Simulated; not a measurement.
# Ga2LiPt, PBE: a self-consistent calculation at fixed positions

Program: an electronic-structure code (development build), plane waves with its own PAW datasets. The cell is a known structure type with other elements put in, then strained and with its atoms displaced. It was generated, and needn't be a real material.

## Input

Lengths are in Å, energies in eV and positions fractional. Keys for the starting density, mixing and convergence are left out.

```yaml
crystal:
  lattice:
    - [0.028742, 3.06694, 2.945718]
    - [3.19095, -0.069138, 3.043598]
    - [3.155097, 3.128967, -0.033285]
  atoms:
    - { symbol: Ga, position: [0.247008, 0.235854, 0.253496] }
    - { symbol: Ga, position: [0.751644, 0.739948, 0.731647] }
    - { symbol: Li, position: [0.508026, 0.49673, 0.515613] }
    - { symbol: Pt, position: [0.987594, 0.982461, 0.020266] }
kpoints:
  mp_grid: { grid: [5, 5, 5], shift: [0.0, 0.5, 0.0] }
magnetization:
  spin_polarized: false
scf:
  occupations: { method: fermi_dirac }
  lower_state_search: "off"
hamiltonian:
  pseudopotentials: { kind: paw }
  xc: pbe
basis:
  ecutwfc: 420
```

## Result

- Free energy: -20296.1176 eV per cell, -5074.0294 eV per atom (its zero depends on the PAW datasets)
- Energy extrapolated to zero smearing: -20296.1059 eV per cell
- Valence electrons: 47
- k-points at the start of the run: 63
- Spin: not polarised

Electrons near each atom are the smooth valence density's integral over a sphere (radii in Å: Ga 1.40, Li 1.40, Pt 1.40). The spheres may overlap, only waves up to 11 Å⁻¹ are summed, and the values aren't ionic charges.

| Atom | Electrons |
|---|---|
| Ga 1 | 12.13 |
| Ga 2 | 12.14 |
| Li 3 | 2.96 |
| Pt 4 | 17.09 |

Long-wave Fourier components of the smooth valence density, as its integral over the cell times exp(-iG·r), in electrons:

| h k l | d, Å | Re | Im |
|---|---|---|---|
| 0 1 0 | 3.658 | 10.8 | 1.39 |
| 0 0 1 | 3.601 | 9.09 | -1.47 |
| 1 1 1 | 3.548 | 11.2 | 1.13 |
| 1 0 0 | 3.503 | 10.6 | 1.08 |
| 0 1 1 | 3.158 | -5.19 | -2.64 |
| 1 0 1 | 3.130 | -5.35 | -1.80 |
| 1 1 0 | 3.009 | -5.56 | 0.52 |
| 1 -1 0 | 2.225 | 24.0 | -1.43 |
| 1 1 2 | 2.221 | 23.6 | 1.72 |
| 0 1 -1 | 2.217 | 23.7 | 2.38 |
| 1 2 1 | 2.201 | 23.4 | 4.09 |
| 1 0 -1 | 2.156 | 23.1 | 0.91 |
| 2 1 1 | 2.124 | 22.7 | 2.59 |
| 0 2 1 | 1.914 | 4.89 | 0.72 |

This state isn't known to be the ground state.
